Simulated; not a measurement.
# MoBC4N4, a composed functional: a self-consistent calculation at fixed positions

Program: an electronic-structure code (development build), plane waves with its own PAW datasets. The cell is a known structure type with other elements put in, at an estimated volume. It was generated, and needn't be a real material.

## Input

Lengths are in Å, energies in eV and positions fractional. Keys for the starting density, mixing and convergence are left out.

```yaml
crystal:
  lattice:
    - [5.533774, 0.0, 0.0]
    - [0.0, 5.533774, 0.0]
    - [0.0, 0.0, 5.533774]
  atoms:
    - { symbol: Mo, position: [0.5, 0.5, 0.5] }
    - { symbol: B, position: [0.0, 0.0, 0.0] }
    - { symbol: C, position: [0.83314, 0.16686, 0.16686] }
    - { symbol: C, position: [0.16686, 0.16686, 0.83314] }
    - { symbol: C, position: [0.16686, 0.83314, 0.16686] }
    - { symbol: C, position: [0.83314, 0.83314, 0.83314] }
    - { symbol: "N", position: [0.7129, 0.2871, 0.2871] }
    - { symbol: "N", position: [0.2871, 0.2871, 0.7129] }
    - { symbol: "N", position: [0.2871, 0.7129, 0.2871] }
    - { symbol: "N", position: [0.7129, 0.7129, 0.7129] }
kpoints:
  mp_grid: { grid: [3, 3, 3], shift: [0.0, 0.0, 0.0] }
magnetization:
  spin_polarized: false
scf:
  occupations: { method: fermi_dirac }
  lower_state_search: "off"
hamiltonian:
  pseudopotentials: { kind: paw }
  xc: { exchange: r2scan, correlation: pbe }
total_charge: -2
basis:
  ecutwfc: 500
```

## Result

- Free energy: -7656.1533 eV per cell, -765.6153 eV per atom (its zero depends on the PAW datasets)
- Energy extrapolated to zero smearing: -7656.0635 eV per cell
- Valence electrons: 55
- k-points at the start of the run: 4
- Spin: not polarised

Electrons near each atom are the smooth valence density's integral over a sphere (radii in Å: Mo 1.40, B 1.15, C 1.06, N 1.02). The spheres may overlap, only waves up to 11 Å⁻¹ are summed, and the values aren't ionic charges.

| Atom | Electrons |
|---|---|
| Mo 1 | 13.06 |
| B 2 | 3.92 |
| C 3 | 4.89 |
| C 4 | 4.89 |
| C 5 | 4.89 |
| C 6 | 4.89 |
| N 7 | 5.51 |
| N 8 | 5.51 |
| N 9 | 5.51 |
| N 10 | 5.51 |

Long-wave Fourier components of the smooth valence density, as its integral over the cell times exp(-iG·r), in electrons:

| h k l | d, Å | Re | Im |
|---|---|---|---|
| 0 0 1 | 5.534 | -6.62 | 0.00 |
| 0 1 0 | 5.534 | -6.62 | 0.00 |
| 1 0 0 | 5.534 | -6.62 | 0.00 |
| 0 1 1 | 3.913 | 15.3 | 0.00 |
| 0 1 -1 | 3.913 | 15.3 | 0.00 |
| 1 0 1 | 3.913 | 15.3 | 0.00 |
| 1 0 -1 | 3.913 | 15.3 | 0.00 |
| 1 1 0 | 3.913 | 15.3 | 0.00 |
| 1 -1 0 | 3.913 | 15.3 | 0.00 |
| 1 1 1 | 3.195 | -5.62 | -19.4 |
| 1 1 -1 | 3.195 | -5.62 | 19.4 |
| 1 -1 1 | 3.195 | -5.62 | 19.4 |
| 1 -1 -1 | 3.195 | -5.62 | -19.4 |
| 0 0 2 | 2.767 | -7.10 | 0.00 |

This state isn't known to be the ground state.
